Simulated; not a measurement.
# Zr2Os2, PBE +U with spin-orbit coupling: a self-consistent calculation at fixed positions

Program: an electronic-structure code (development build), plane waves with its own PAW datasets. The cell is a crystal's, with a point defect. It was generated, and needn't be a real material.

## Input

Lengths are in Å, energies in eV and positions fractional. Keys for the starting density, mixing and convergence are left out.

```yaml
crystal:
  lattice:
    - [3.312616, -0.005339, -3.308708]
    - [-0.006085, 3.353431, -0.000746]
    - [3.287428, -0.006831, 3.283521]
  atoms:
    - { symbol: Zr, position: [0.00204, 0.484914, 0.497751] }
    - { symbol: Os, position: [0.513662, 0.505518, 0.995155], spin: 2, spin_axis: [0.70753, -0.00147, 0.70669] }
    - { symbol: Os, position: [0.018151, 0.015211, 0.026597], spin: 2, spin_axis: [0.70753, -0.00147, 0.70669] }
    - { symbol: Zr, position: [0.496581, 0.990448, 0.508635] }
kpoints:
  mp_grid: { grid: [4, 5, 4], shift: [0.0, 0.0, 0.5] }
magnetization:
  noncollinear: true
  spin_orbit: true
scf:
  occupations: { method: gaussian, width: 0.0286 }
hamiltonian:
  pseudopotentials: { kind: paw_fr }
  xc: pbe
  hubbard:
    projectors: all-electron-ortho-atomic
    sites: [{ species: Os, l: d, u: 4.37, j: 0.43 }]
basis:
  ecutwfc: 420
```

## Result

- Free energy: -31189.5168 eV per cell, -7797.3792 eV per atom (its zero depends on the PAW datasets)
- Energy extrapolated to zero smearing: -31189.5158 eV per cell
- Valence electrons: 56
- k-points at the start of the run: 80
- Spin: spinor wavefunctions
- Total spin moment of the cell: about (-0.1, 1.0, 0.0) μB

Electrons near each atom are the smooth valence density's integral over a sphere (radii in Å: Zr 1.40, Os 1.40). The spheres may overlap, only waves up to 11 Å⁻¹ are summed, and the values aren't ionic charges. The spin moments are the program's own, under a smooth weight round each atom that overlaps its neighbours', so an atom can show some of a neighbour's spin and they needn't add up to the total.

| Atom | Electrons | Spin moment (x, y, z), μB |
|---|---|---|
| Zr 1 | 10.29 | 0.01, -0.20, 0.01 |
| Os 2 | 14.75 | -0.04, 0.68, -0.02 |
| Os 3 | 14.76 | -0.04, 0.66, -0.02 |
| Zr 4 | 10.28 | 0.01, -0.20, 0.01 |

Eigenvalues of the Hubbard occupation matrices (spin and orbital together):

- Os 2 5d: 0.29 0.40 0.65 0.70 0.72 0.80 0.81 0.85 0.87 0.91
- Os 3 5d: 0.30 0.42 0.65 0.69 0.71 0.80 0.81 0.85 0.87 0.91

Long-wave Fourier components of the smooth valence density, as its integral over the cell times exp(-iG·r), in electrons:

| h k l | d, Å | Re | Im |
|---|---|---|---|
| 1 0 0 | 4.682 | -0.03 | -0.66 |
| 0 0 1 | 4.646 | 7.45 | -1.36 |
| 0 1 0 | 3.353 | -0.02 | -0.86 |
| 1 0 1 | 3.300 | -0.39 | -2.47 |
| 1 0 -1 | 3.296 | 0.04 | 2.40 |
| 1 -1 0 | 2.729 | 5.93 | 0.21 |
| 1 1 0 | 2.723 | 5.70 | -3.57 |
| 0 1 -1 | 2.723 | 0.02 | 0.95 |
| 0 1 1 | 2.715 | -0.32 | -1.55 |
| 1 -1 1 | 2.356 | 21.7 | -2.15 |
| 1 1 -1 | 2.351 | 21.6 | -0.43 |
| 1 -1 -1 | 2.350 | 21.6 | 0.01 |
| 1 1 1 | 2.348 | 21.2 | -2.53 |
| 2 0 0 | 2.341 | 21.5 | -2.59 |

This state isn't known to be the ground state.
